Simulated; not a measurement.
# PY, a composed functional: a self-consistent calculation at fixed positions

Program: an electronic-structure code (development build), plane waves with its own PAW datasets. The cell is a known structure type with other elements put in, at an estimated volume, with no exact symmetry. It was generated, and needn't be a real material.

## Input

Lengths are in Å, energies in eV and positions fractional. Keys for the starting density, mixing and convergence are left out.

```yaml
crystal:
  lattice:
    - [-0.00614961, 2.8333992, 2.84658176]
    - [2.83057351, -0.00078012, 2.84121227]
    - [2.83581895, 2.83327514, -0.00602555]
  atoms:
    - { symbol: P, position: [0.939069, 0.021399, 0.91146] }
    - { symbol: "Y", position: [0.492394, 0.443054, 0.526688] }
kpoints:
  mp_grid: { grid: [6, 6, 6], shift: [0.0, 0.5, 0.5] }
magnetization:
  spin_polarized: false
scf:
  occupations: { method: fermi_dirac }
  lower_state_search: "off"
hamiltonian:
  pseudopotentials: { kind: paw }
  xc: { exchange: r2scan, correlation: pbesol }
basis:
  ecutwfc: 500
```

## Result

- Free energy: -4631.4317 eV per cell, -2315.7159 eV per atom (its zero depends on the PAW datasets)
- Energy extrapolated to zero smearing: -4631.4317 eV per cell
- Valence electrons: 16
- k-points at the start of the run: 108
- Spin: not polarised

Electrons near each atom are the smooth valence density's integral over a sphere (radii in Å: P 1.39, Y 1.40). The spheres may overlap, only waves up to 11 Å⁻¹ are summed, and the values aren't ionic charges.

| Atom | Electrons |
|---|---|
| P 1 | 4.84 |
| Y 2 | 8.97 |

Long-wave Fourier components of the smooth valence density, as its integral over the cell times exp(-iG·r), in electrons:

| h k l | d, Å | Re | Im |
|---|---|---|---|
| 1 0 0 | 3.283 | -3.65 | 0.59 |
| 0 0 1 | 3.282 | -3.77 | 2.21 |
| 0 1 0 | 3.274 | -3.14 | -2.35 |
| 1 1 1 | 3.273 | -4.04 | 0.31 |
| 1 1 0 | 2.847 | 6.20 | 2.36 |
| 0 1 1 | 2.836 | 6.36 | 1.63 |
| 1 0 1 | 2.834 | 5.71 | 0.80 |
| 1 0 -1 | 2.013 | 3.13 | 0.56 |
| 0 1 -1 | 2.009 | 2.67 | 1.22 |
| 2 1 1 | 2.008 | 2.79 | 1.07 |
| 1 2 1 | 2.005 | 2.61 | 1.80 |
| 1 -1 0 | 2.005 | 2.90 | -0.70 |
| 1 1 2 | 2.004 | 2.86 | 0.48 |
| 1 1 -1 | 1.717 | -1.79 | -1.11 |

This state isn't known to be the ground state.
